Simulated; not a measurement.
# SeO2Eu2, PBE +U with spin-orbit coupling: a self-consistent calculation at fixed positions

Program: an electronic-structure code (development build), plane waves with its own PAW datasets. The cell is a known structure type with other elements put in, then strained and with its atoms displaced. It was generated, and needn't be a real material.

## Input

Lengths are in Å, energies in eV and positions fractional. Keys for the starting density, mixing and convergence are left out.

```yaml
crystal:
  lattice:
    - [-0.017848, 3.914361, 0.021101]
    - [3.895247, -0.017848, -0.119317]
    - [2.127461, 1.914874, -6.188396]
  atoms:
    - { symbol: Se, position: [0.073491, 0.965094, 0.966668] }
    - { symbol: O, position: [0.222032, 0.810791, 0.504457] }
    - { symbol: O, position: [0.731545, 0.240719, 0.51377] }
    - { symbol: Eu, position: [0.373418, 0.405537, 0.286382] }
    - { symbol: Eu, position: [0.718231, 0.676998, 0.693946] }
kpoints:
  mp_grid: { grid: [5, 5, 3], shift: [0.5, 0.0, 0.5] }
magnetization:
  noncollinear: true
  spin_orbit: true
scf:
  occupations: { method: fermi_dirac, width: 0.0116 }
hamiltonian:
  pseudopotentials: { kind: paw_fr }
  xc: pbe
  hubbard:
    projectors: all-electron-ortho-atomic
    sites: [{ species: Eu, l: f, u_eff: 3.13 }]
basis:
  ecutwfc: 420
```

## Result

- Free energy: -24151.5054 eV per cell, -4830.3011 eV per atom (its zero depends on the PAW datasets)
- Energy extrapolated to zero smearing: -24151.5054 eV per cell
- Valence electrons: 62
- k-points at the start of the run: 38
- Spin: spinor wavefunctions, with every site's spin moment under 0.01 μB

Electrons near each atom are the smooth valence density's integral over a sphere (radii in Å: Se 1.40, O 0.95, Eu 1.40). The spheres may overlap, only waves up to 11 Å⁻¹ are summed, and the values aren't ionic charges.

| Atom | Electrons |
|---|---|
| Se 1 | 15.06 |
| O 2 | 5.76 |
| O 3 | 5.71 |
| Eu 4 | 14.65 |
| Eu 5 | 15.01 |

Eigenvalues of the Hubbard occupation matrices (spin and orbital together):

- Eu 4 4f: 0.02 0.02 0.02 0.02 0.03 0.03 0.04 0.04 1.00 1.00 1.00 1.00 1.00 1.00
- Eu 5 4f: 0.01 0.01 0.02 0.02 0.03 0.03 0.05 0.05 0.99 0.99 0.99 0.99 1.00 1.00

Long-wave Fourier components of the smooth valence density, as its integral over the cell times exp(-iG·r), in electrons:

| h k l | d, Å | Re | Im |
|---|---|---|---|
| 0 0 1 | 6.130 | -5.39 | 3.23 |
| 0 1 1 | 3.775 | -2.42 | 8.01 |
| 1 0 0 | 3.740 | 1.31 | -2.44 |
| 1 0 1 | 3.717 | -4.24 | 0.36 |
| 0 1 0 | 3.644 | 0.02 | 6.15 |
| 0 0 2 | 3.065 | 3.13 | 1.43 |
| 0 1 2 | 2.908 | 27.8 | 3.55 |
| 1 0 -1 | 2.842 | 25.0 | -12.6 |
| 1 0 2 | 2.812 | 26.8 | -3.05 |
| 1 -1 0 | 2.771 | 17.3 | -9.53 |
| 1 1 1 | 2.747 | 17.3 | -7.89 |
| 0 1 -1 | 2.735 | 23.2 | -4.60 |
| 1 -1 -1 | 2.575 | 5.39 | -3.98 |
| 1 1 2 | 2.541 | 14.2 | 2.11 |

A later search on this cell and these settings reached a state 1922 meV per atom lower, so the state above isn't the ground state.
